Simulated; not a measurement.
# Sb4As2S4, a composed functional: a self-consistent calculation at fixed positions

Program: an electronic-structure code (development build), plane waves with its own PAW datasets. The cell is strained, with displaced atoms. It was generated, and needn't be a real material.

## Input

Lengths are in Å, energies in eV and positions fractional. Keys for the starting density, mixing and convergence are left out.

```yaml
crystal:
  lattice:
    - [-0.066244, 3.892375, 0.126167]
    - [5.194419, -2.036125, -0.08331]
    - [-0.035897, 1.586971, -11.294788]
  atoms:
    - { symbol: Sb, position: [0.967581, 0.716671, 0.816206] }
    - { symbol: Sb, position: [0.079772, 0.277942, 0.190352] }
    - { symbol: Sb, position: [0.802559, 0.181917, 0.599681] }
    - { symbol: Sb, position: [0.279281, 0.821179, 0.390485] }
    - { symbol: As, position: [0.408429, 0.776199, 0.965585] }
    - { symbol: As, position: [0.630645, 0.232862, 0.002375] }
    - { symbol: S, position: [0.16777, 0.215613, 0.780295] }
    - { symbol: S, position: [0.836565, 0.846106, 0.270773] }
    - { symbol: S, position: [0.652721, 0.828525, 0.603084] }
    - { symbol: S, position: [0.407341, 0.2298, 0.401687] }
kpoints:
  mp_grid: { grid: [4, 2, 1], shift: [0, 0, 0] }
magnetization:
  spin_polarized: false
scf:
  occupations: { method: fermi_dirac, width: 0.0292 }
hamiltonian:
  pseudopotentials: { kind: paw }
  xc: { preset: r2scan0, exx: 0.203 }
basis:
  ecutwfc: 500
```

## Result

The hybrid ran on the mesh above. Its free energy and density were then corrected to a 5×4×2 mesh, by adding the change that an r2SCAN run showed between the two meshes.

- Free energy: -39340.9727 eV per cell, -3934.0973 eV per atom (its zero depends on the PAW datasets)
- Valence electrons: 114
- k-points at the start of the run: 6
- Spin: not polarised

Electrons near each atom are the smooth valence density's integral over a sphere (radii in Å: Sb 1.40, As 1.40, S 1.32). The spheres may overlap, only waves up to 11 Å⁻¹ are summed, and the values aren't ionic charges.

| Atom | Electrons |
|---|---|
| Sb 1 | 13.05 |
| Sb 2 | 13.00 |
| Sb 3 | 13.76 |
| Sb 4 | 13.44 |
| As 5 | 14.18 |
| As 6 | 13.90 |
| S 7 | 5.31 |
| S 8 | 5.62 |
| S 9 | 6.16 |
| S 10 | 5.61 |

Long-wave Fourier components of the smooth valence density, as its integral over the cell times exp(-iG·r), in electrons:

| h k l | d, Å | Re | Im |
|---|---|---|---|
| 0 0 1 | 11.340 | 8.27 | 2.10 |
| 0 0 2 | 5.670 | 7.75 | 9.08 |
| 0 1 0 | 5.159 | 15.2 | -1.60 |
| 0 1 1 | 4.699 | -16.6 | -1.04 |
| 0 1 -1 | 4.692 | -0.09 | 0.56 |
| 0 1 2 | 3.820 | -24.9 | -1.09 |
| 0 1 -2 | 3.812 | 36.7 | -1.77 |
| 0 0 3 | 3.780 | 11.1 | 8.39 |
| 1 -1 0 | 3.666 | -20.8 | 6.64 |
| 1 -1 1 | 3.595 | 2.28 | -5.27 |
| 1 0 0 | 3.583 | 1.87 | -0.19 |
| 1 0 1 | 3.519 | -20.6 | 1.86 |
| 1 -1 -1 | 3.389 | -9.72 | 0.24 |
| 1 0 -1 | 3.323 | 6.36 | -2.59 |

This state isn't known to be the ground state.
